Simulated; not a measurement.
# IrRb2Cl6, r2SCANh: a self-consistent calculation at fixed positions

Program: an electronic-structure code (development build), plane waves with its own PAW datasets. The cell is a known structure type with other elements put in, at an estimated volume. It was generated, and needn't be a real material.

## Input

Lengths are in Å, energies in eV and positions fractional. Keys for the starting density, mixing and convergence are left out.

```yaml
crystal:
  lattice:
    - [3.436708, 5.952553, 0.0]
    - [-3.436708, 5.952553, 0.0]
    - [0.0, 0.0, 5.517679]
  atoms:
    - { symbol: Ir, position: [0.0, 0.0, 0.5] }
    - { symbol: Rb, position: [0.6667, 0.6666, 0.20338] }
    - { symbol: Rb, position: [0.3333, 0.3334, 0.79662] }
    - { symbol: Cl, position: [0.15652, 0.15648, 0.2798] }
    - { symbol: Cl, position: [0.687, 0.15652, 0.2798] }
    - { symbol: Cl, position: [0.15648, 0.687, 0.2798] }
    - { symbol: Cl, position: [0.313, 0.84352, 0.7202] }
    - { symbol: Cl, position: [0.84352, 0.84348, 0.7202] }
    - { symbol: Cl, position: [0.84348, 0.313, 0.7202] }
kpoints:
  mp_grid: { grid: [2, 2, 2], shift: [0, 0, 0] }
magnetization:
  spin_polarized: false
scf:
  occupations: { method: fermi_dirac }
hamiltonian:
  pseudopotentials: { kind: paw }
  xc: r2scanh
basis:
  ecutwfc: 500
```

## Result

The hybrid ran on the mesh above. Its free energy and density were then corrected to a 3×3×3 mesh, by adding the change that an r2SCAN run showed between the two meshes.

- Free energy: -25015.5639 eV per cell, -2779.5071 eV per atom (its zero depends on the PAW datasets)
- Valence electrons: 77
- k-points at the start of the run: 6
- Spin: not polarised

Electrons near each atom are the smooth valence density's integral over a sphere (radii in Å: Ir 1.40, Rb 1.40, Cl 1.28). The spheres may overlap, only waves up to 11 Å⁻¹ are summed, and the values aren't ionic charges.

| Atom | Electrons |
|---|---|
| Ir 1 | 16.59 |
| Rb 2 | 7.45 |
| Rb 3 | 7.45 |
| Cl 4 | 6.36 |
| Cl 5 | 6.36 |
| Cl 6 | 6.36 |
| Cl 7 | 6.36 |
| Cl 8 | 6.36 |
| Cl 9 | 6.36 |

Long-wave Fourier components of the smooth valence density, as its integral over the cell times exp(-iG·r), in electrons:

| h k l | d, Å | Re | Im |
|---|---|---|---|
| 1 0 0 | 5.953 | 16.0 | 0.00 |
| 1 1 0 | 5.953 | 16.0 | 0.00 |
| 0 1 0 | 5.953 | 16.0 | 0.00 |
| 0 0 1 | 5.518 | -16.6 | 0.00 |
| 1 0 1 | 4.047 | -12.7 | 0.00 |
| 1 0 -1 | 4.047 | -17.4 | 0.00 |
| 1 1 1 | 4.047 | -17.4 | 0.00 |
| 1 1 -1 | 4.047 | -12.7 | 0.00 |
| 0 1 1 | 4.047 | -12.7 | 0.00 |
| 0 1 -1 | 4.047 | -17.4 | 0.00 |
| 2 1 0 | 3.437 | 12.6 | 0.00 |
| 1 2 0 | 3.437 | 12.6 | 0.00 |
| 1 -1 0 | 3.437 | 12.6 | 0.00 |
| 2 0 0 | 2.976 | -4.58 | 0.00 |

This state isn't known to be the ground state.
